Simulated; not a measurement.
# Sb2Na2Ti2O, PBE: a self-consistent calculation at fixed positions

Program: an electronic-structure code (development build), plane waves with its own PAW datasets. The cell matches entry 1521710 of the Crystallography Open Database, at 1.000 times its volume per atom.

## Input

Lengths are in Å, energies in eV and positions fractional. Keys for the starting density, mixing and convergence are left out.

```yaml
crystal:
  lattice:
    - [0.0, 4.152392, 0.0]
    - [4.152392, 0.0, 0.0]
    - [2.076196, 2.076196, -8.278548]
  atoms:
    - { symbol: Sb, position: [0.12149, 0.12149, 0.75702] }
    - { symbol: Sb, position: [0.87851, 0.87851, 0.24298] }
    - { symbol: Na, position: [0.3188, 0.3188, 0.3624] }
    - { symbol: Na, position: [0.6812, 0.6812, 0.6376] }
    - { symbol: Ti, position: [0.5, 0.0, 0.0] }
    - { symbol: Ti, position: [0.0, 0.5, 0.0] }
    - { symbol: O, position: [0.5, 0.5, 0.0] }
kpoints:
  mp_grid: { grid: [5, 5, 2], shift: [0.0, 0.0, 0.5] }
magnetization:
  spin_polarized: false
scf:
  occupations: { method: fermi_dirac }
  lower_state_search: "off"
hamiltonian:
  pseudopotentials: { kind: paw }
  xc: pbe
basis:
  ecutwfc: 420
```

## Result

- Free energy: -21513.7340 eV per cell, -3073.3906 eV per atom (its zero depends on the PAW datasets)
- Energy extrapolated to zero smearing: -21513.6656 eV per cell
- Valence electrons: 78
- k-points at the start of the run: 15
- Spin: not polarised

Electrons near each atom are the smooth valence density's integral over a sphere (radii in Å: Sb 1.40, Na 1.40, Ti 1.40, O 0.95). The spheres may overlap, only waves up to 11 Å⁻¹ are summed, and the values aren't ionic charges.

| Atom | Electrons |
|---|---|
| Sb 1 | 13.27 |
| Sb 2 | 13.27 |
| Na 3 | 8.31 |
| Na 4 | 8.31 |
| Ti 5 | 11.05 |
| Ti 6 | 11.05 |
| O 7 | 5.71 |

Long-wave Fourier components of the smooth valence density, as its integral over the cell times exp(-iG·r), in electrons:

| h k l | d, Å | Re | Im |
|---|---|---|---|
| 0 0 1 | 8.278 | 18.1 | 0.00 |
| 0 0 2 | 4.139 | -1.56 | 0.00 |
| 0 1 0 | 4.028 | 4.66 | 0.00 |
| 0 1 1 | 4.028 | 4.66 | 0.00 |
| 1 0 0 | 4.028 | 4.66 | 0.00 |
| 1 0 1 | 4.028 | 4.66 | 0.00 |
| 0 1 2 | 3.318 | -4.08 | 0.00 |
| 0 1 -1 | 3.318 | -4.08 | 0.00 |
| 1 0 2 | 3.318 | -4.08 | 0.00 |
| 1 0 -1 | 3.318 | -4.08 | 0.00 |
| 1 1 1 | 2.936 | 20.8 | 0.00 |
| 1 -1 0 | 2.936 | 20.8 | 0.00 |
| 1 1 0 | 2.767 | -17.0 | 0.00 |
| 1 1 2 | 2.767 | -17.0 | 0.00 |

This state isn't known to be the ground state.
